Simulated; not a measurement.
# MgIrLiB, a composed functional: a self-consistent calculation at fixed positions

Program: an electronic-structure code (development build), plane waves with its own PAW datasets. The cell is a known structure type with other elements put in, then strained and with its atoms displaced. It was generated, and needn't be a real material.

## Input

Lengths are in Å, energies in eV and positions fractional. Keys for the starting density, mixing and convergence are left out.

```yaml
crystal:
  lattice:
    - [-0.004535, 2.829465, 2.831235]
    - [2.853457, -0.003255, 2.829956]
    - [2.842788, 2.817516, 0.007414]
  atoms:
    - { symbol: Mg, position: [0.498826, 0.490625, 0.503505] }
    - { symbol: Ir, position: [0.221171, 0.278693, 0.247269] }
    - { symbol: Li, position: [0.731741, 0.758056, 0.762025] }
    - { symbol: B, position: [0.029723, 0.006787, 0.987676] }
kpoints:
  mp_grid: { grid: [6, 6, 6], shift: [0.5, 0.0, 0.5] }
magnetization:
  spin_polarized: false
scf:
  occupations: { method: fermi_dirac, width: 0.0421 }
  lower_state_search: "off"
hamiltonian:
  pseudopotentials: { kind: paw }
  xc:
    exchange: { pbe: { weight: 1.0, kappa: 0.953, mu: 0.1997 } }
    correlation: pbe
basis:
  ecutwfc: 420
```

## Result

- Free energy: -14189.4027 eV per cell, -3547.3507 eV per atom (its zero depends on the PAW datasets)
- Energy extrapolated to zero smearing: -14189.3989 eV per cell
- Valence electrons: 33
- k-points at the start of the run: 108
- Spin: not polarised

Electrons near each atom are the smooth valence density's integral over a sphere (radii in Å: Mg 1.40, Ir 1.40, Li 1.40, B 1.15). The spheres may overlap, only waves up to 11 Å⁻¹ are summed, and the values aren't ionic charges.

| Atom | Electrons |
|---|---|
| Mg 1 | 9.81 |
| Ir 2 | 16.25 |
| Li 3 | 3.35 |
| B 4 | 2.51 |

Long-wave Fourier components of the smooth valence density, as its integral over the cell times exp(-iG·r), in electrons:

| h k l | d, Å | Re | Im |
|---|---|---|---|
| 1 0 0 | 3.279 | -4.19 | -9.01 |
| 0 1 0 | 3.277 | -7.77 | -9.17 |
| 1 1 1 | 3.272 | -6.15 | 8.27 |
| 0 0 1 | 3.261 | -5.57 | -8.54 |
| 0 1 1 | 2.850 | -3.02 | 2.09 |
| 1 1 0 | 2.827 | -3.15 | 0.05 |
| 1 0 1 | 2.825 | -2.94 | -2.19 |
| 1 -1 0 | 2.012 | 12.9 | 1.88 |
| 1 2 1 | 2.009 | 13.2 | -0.50 |
| 1 0 -1 | 2.005 | 13.1 | 1.25 |
| 2 1 1 | 2.001 | 13.1 | 1.41 |
| 1 1 2 | 2.001 | 13.2 | 0.17 |
| 0 1 -1 | 1.995 | 13.1 | -0.65 |
| 0 2 1 | 1.719 | -3.84 | 2.06 |

This state isn't known to be the ground state.
